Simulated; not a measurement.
# PdCs2BrI5, PBE: a self-consistent calculation at fixed positions

Program: an electronic-structure code (development build), plane waves with its own PAW datasets. The cell is a crystal's, with a point defect. It was generated, and needn't be a real material.

## Input

Lengths are in Å, energies in eV and positions fractional. Keys for the starting density, mixing and convergence are left out.

```yaml
crystal:
  lattice:
    - [-0.152952, 5.625776, 5.479759]
    - [5.62785, -0.170349, 5.497157]
    - [5.673436, 5.688759, -0.215935]
  atoms:
    - { symbol: Pd, position: [0.980346, 0.964029, 0.021246] }
    - { symbol: Cs, position: [0.242274, 0.237442, 0.237266] }
    - { symbol: Cs, position: [0.763893, 0.743983, 0.755888] }
    - { symbol: Br, position: [0.74796, 0.237397, 0.251152] }
    - { symbol: I, position: [0.236089, 0.785823, 0.216443] }
    - { symbol: I, position: [0.217831, 0.824433, 0.725251] }
    - { symbol: I, position: [0.722631, 0.272867, 0.737402] }
    - { symbol: I, position: [0.317786, 0.204829, 0.713779] }
    - { symbol: I, position: [0.787491, 0.743676, 0.235496] }
kpoints:
  mp_grid: { grid: [3, 3, 3], shift: [0.5, 0.5, 0.0] }
magnetization:
  spin_polarized: false
scf:
  occupations: { method: fermi_dirac }
  lower_state_search: "off"
hamiltonian:
  pseudopotentials: { kind: paw }
  xc: pbe
basis:
  ecutwfc: 420
```

## Result

- Free energy: -58667.7580 eV per cell, -6518.6398 eV per atom (its zero depends on the PAW datasets)
- Energy extrapolated to zero smearing: -58667.6791 eV per cell
- Valence electrons: 128
- k-points at the start of the run: 14
- Spin: not polarised

Electrons near each atom are the smooth valence density's integral over a sphere (radii in Å: Pd 1.40, Cs 1.40, Br 1.40, I 1.40). The spheres may overlap, only waves up to 11 Å⁻¹ are summed, and the values aren't ionic charges.

| Atom | Electrons |
|---|---|
| Pd 1 | 17.36 |
| Cs 2 | 6.69 |
| Cs 3 | 6.69 |
| Br 4 | 5.98 |
| I 5 | 15.09 |
| I 6 | 15.09 |
| I 7 | 15.02 |
| I 8 | 15.01 |
| I 9 | 15.23 |

Long-wave Fourier components of the smooth valence density, as its integral over the cell times exp(-iG·r), in electrons:

| h k l | d, Å | Re | Im |
|---|---|---|---|
| 0 0 1 | 6.694 | 14.5 | 6.80 |
| 0 1 0 | 6.618 | 28.2 | 11.4 |
| 1 0 0 | 6.592 | 16.0 | -6.04 |
| 1 1 1 | 6.359 | 18.2 | 12.2 |
| 1 0 1 | 5.738 | 22.7 | -7.91 |
| 0 1 1 | 5.724 | 39.5 | 12.3 |
| 1 1 0 | 5.590 | 21.8 | 4.91 |
| 1 -1 0 | 4.093 | 6.76 | -29.1 |
| 0 1 -1 | 4.090 | -11.6 | 6.41 |
| 1 0 -1 | 4.072 | 9.04 | 13.8 |
| 1 1 2 | 4.013 | 6.12 | -1.16 |
| 1 2 1 | 3.930 | 7.40 | 7.05 |
| 2 1 1 | 3.923 | -9.08 | 9.34 |
| 1 -1 1 | 3.499 | 23.8 | -8.96 |

This state isn't known to be the ground state.
